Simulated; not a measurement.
# SeMnNa2Cu2, PBEsol +U: a self-consistent calculation at fixed positions

Program: an electronic-structure code (development build), plane waves with its own PAW datasets. The cell is a crystal's, with a point defect. It was generated, and needn't be a real material.

## Input

Lengths are in Å, energies in eV and positions fractional. Keys for the starting density, mixing and convergence are left out.

```yaml
crystal:
  lattice:
    - [3.814645, -0.044596, 0.052947]
    - [-0.044596, 3.938551, -0.007733]
    - [0.088073, -0.012863, 6.67353]
  atoms:
    - { symbol: Se, position: [0.184971, 0.271354, 0.706281] }
    - { symbol: Mn, position: [0.736256, 0.788285, 0.269079] }
    - { symbol: Na, position: [0.258426, 0.224336, 0.148512] }
    - { symbol: Na, position: [0.740817, 0.759974, 0.853534] }
    - { symbol: Cu, position: [0.725033, 0.205489, 0.514941] }
    - { symbol: Cu, position: [0.193423, 0.773029, 0.512405] }
kpoints:
  mp_grid: { grid: [5, 5, 3], shift: [0.5, 0.5, 0.0] }
magnetization:
  spin_polarized: false
scf:
  occupations: { method: fermi_dirac }
  lower_state_search: "off"
hamiltonian:
  pseudopotentials: { kind: paw }
  xc: pbesol
  hubbard:
    projectors: all-electron-ortho-atomic
    sites: [{ species: Mn, l: d, u_eff: 6.99 }]
basis:
  ecutwfc: 420
```

## Result

- Free energy: -25415.2414 eV per cell, -4235.8736 eV per atom (its zero depends on the PAW datasets)
- Energy extrapolated to zero smearing: -25415.2029 eV per cell
- Valence electrons: 87
- k-points at the start of the run: 38
- Spin: not polarised

Electrons near each atom are the smooth valence density's integral over a sphere (radii in Å: Se 1.40, Mn 1.40, Na 1.40, Cu 1.40). The spheres may overlap, only waves up to 11 Å⁻¹ are summed, and the values aren't ionic charges.

| Atom | Electrons |
|---|---|
| Se 1 | 15.40 |
| Mn 2 | 14.33 |
| Na 3 | 8.48 |
| Na 4 | 8.47 |
| Cu 5 | 18.98 |
| Cu 6 | 18.86 |

Eigenvalues of the Hubbard occupation matrices (for one spin):

- Mn 2 3d: 0.03 0.03 0.95 0.97 0.97

Long-wave Fourier components of the smooth valence density, as its integral over the cell times exp(-iG·r), in electrons:

| h k l | d, Å | Re | Im |
|---|---|---|---|
| 0 0 1 | 6.672 | -31.4 | 3.34 |
| 0 1 0 | 3.938 | 9.62 | -0.35 |
| 1 0 0 | 3.813 | 6.23 | 1.12 |
| 0 1 -1 | 3.396 | -16.5 | 5.63 |
| 0 1 1 | 3.386 | 5.63 | -2.71 |
| 1 0 1 | 3.350 | 5.33 | 6.42 |
| 0 0 2 | 3.336 | 5.35 | -8.47 |
| 1 0 -1 | 3.272 | -14.1 | -4.67 |
| 1 -1 0 | 2.771 | 4.68 | 2.94 |
| 1 1 0 | 2.708 | -6.00 | 6.82 |
| 1 -1 1 | 2.579 | 25.9 | -0.23 |
| 0 1 -2 | 2.550 | 23.3 | 0.38 |
| 1 0 2 | 2.545 | -17.9 | -3.23 |
| 0 1 2 | 2.541 | -15.1 | -0.35 |

A later search on this cell and these settings reached a state 19 meV per atom lower, so the state above isn't the ground state.
